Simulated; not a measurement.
# Ni6Se4Pb4, PBE: a self-consistent calculation at fixed positions

Program: an electronic-structure code (development build), plane waves with its own PAW datasets. The cell is a slab in vacuum. It was generated, and needn't be a real material.

## Input

Lengths are in Å, energies in eV and positions fractional. Keys for the starting density, mixing and convergence are left out.

```yaml
crystal:
  lattice:
    - [5.571428, 0.0, 0.0]
    - [-2.745516, -4.94876, 0.0]
    - [0.0, 0.0, 20.950958]
  atoms:
    - { symbol: Ni, position: [0.060737, 0.473491, 0.033914] }
    - { symbol: Ni, position: [0.393705, 0.147925, 0.246496] }
    - { symbol: Ni, position: [0.5339, 0.439516, 0.030635] }
    - { symbol: Ni, position: [0.927283, 0.158124, 0.243493] }
    - { symbol: Ni, position: [0.257492, 0.300531, 0.139494] }
    - { symbol: Ni, position: [0.572933, 0.01822, 0.356745] }
    - { symbol: Se, position: [0.428142, 0.729456, 0.085678] }
    - { symbol: Se, position: [0.791207, 0.406849, 0.301868] }
    - { symbol: Se, position: [0.031921, 0.907538, 0.186261] }
    - { symbol: Se, position: [0.403971, 0.596917, 0.403267] }
    - { symbol: Pb, position: [0.729008, 0.278353, 0.145202] }
    - { symbol: Pb, position: [0.098202, 0.024193, 0.355454] }
    - { symbol: Pb, position: [0.050009, 0.956261, 0.035069] }
    - { symbol: Pb, position: [0.408184, 0.654748, 0.246257] }
kpoints:
  mp_grid: { grid: [4, 4, 1], shift: [0.5, 0.5, 0.0] }
magnetization:
  spin_polarized: false
scf:
  occupations: { method: fermi_dirac }
  lower_state_search: "off"
hamiltonian:
  pseudopotentials: { kind: paw }
  xc: pbe
basis:
  ecutwfc: 420
```

## Result

- Free energy: -104539.2779 eV per cell, -7467.0913 eV per atom (its zero depends on the PAW datasets)
- Energy extrapolated to zero smearing: -104539.0901 eV per cell
- Valence electrons: 228
- k-points at the start of the run: 8
- Spin: not polarised

Electrons near each atom are the smooth valence density's integral over a sphere (radii in Å: Ni 1.38, Se 1.40, Pb 1.40). The spheres may overlap, only waves up to 11 Å⁻¹ are summed, and the values aren't ionic charges.

| Atom | Electrons |
|---|---|
| Ni 1 | 17.58 |
| Ni 2 | 18.01 |
| Ni 3 | 17.40 |
| Ni 4 | 18.12 |
| Ni 5 | 17.92 |
| Ni 6 | 17.67 |
| Se 7 | 15.27 |
| Se 8 | 15.25 |
| Se 9 | 15.49 |
| Se 10 | 14.87 |
| Pb 11 | 12.07 |
| Pb 12 | 11.97 |
| Pb 13 | 11.99 |
| Pb 14 | 11.97 |

Long-wave Fourier components of the smooth valence density, as its integral over the cell times exp(-iG·r), in electrons:

| h k l | d, Å | Re | Im |
|---|---|---|---|
| 0 0 1 | 20.951 | 51.9 | -156 |
| 0 0 2 | 10.476 | -27.9 | -23.2 |
| 0 0 3 | 6.984 | 35.3 | -21.7 |
| 0 0 4 | 5.238 | 8.57 | -30.3 |
| 0 1 0 | 4.949 | -1.52 | -31.2 |
| 1 0 0 | 4.872 | -12.3 | -22.3 |
| 1 -1 0 | 4.838 | 10.7 | 12.7 |
| 0 1 1 | 4.816 | -54.6 | -26.0 |
| 0 1 -1 | 4.816 | 5.59 | 6.32 |
| 1 0 1 | 4.745 | 3.40 | -6.18 |
| 1 0 -1 | 4.745 | 24.8 | -22.1 |
| 1 -1 1 | 4.714 | 21.9 | -9.16 |
| 1 -1 -1 | 4.714 | 7.99 | -2.27 |
| 0 1 2 | 4.475 | -49.7 | 42.8 |

This state isn't known to be the ground state.
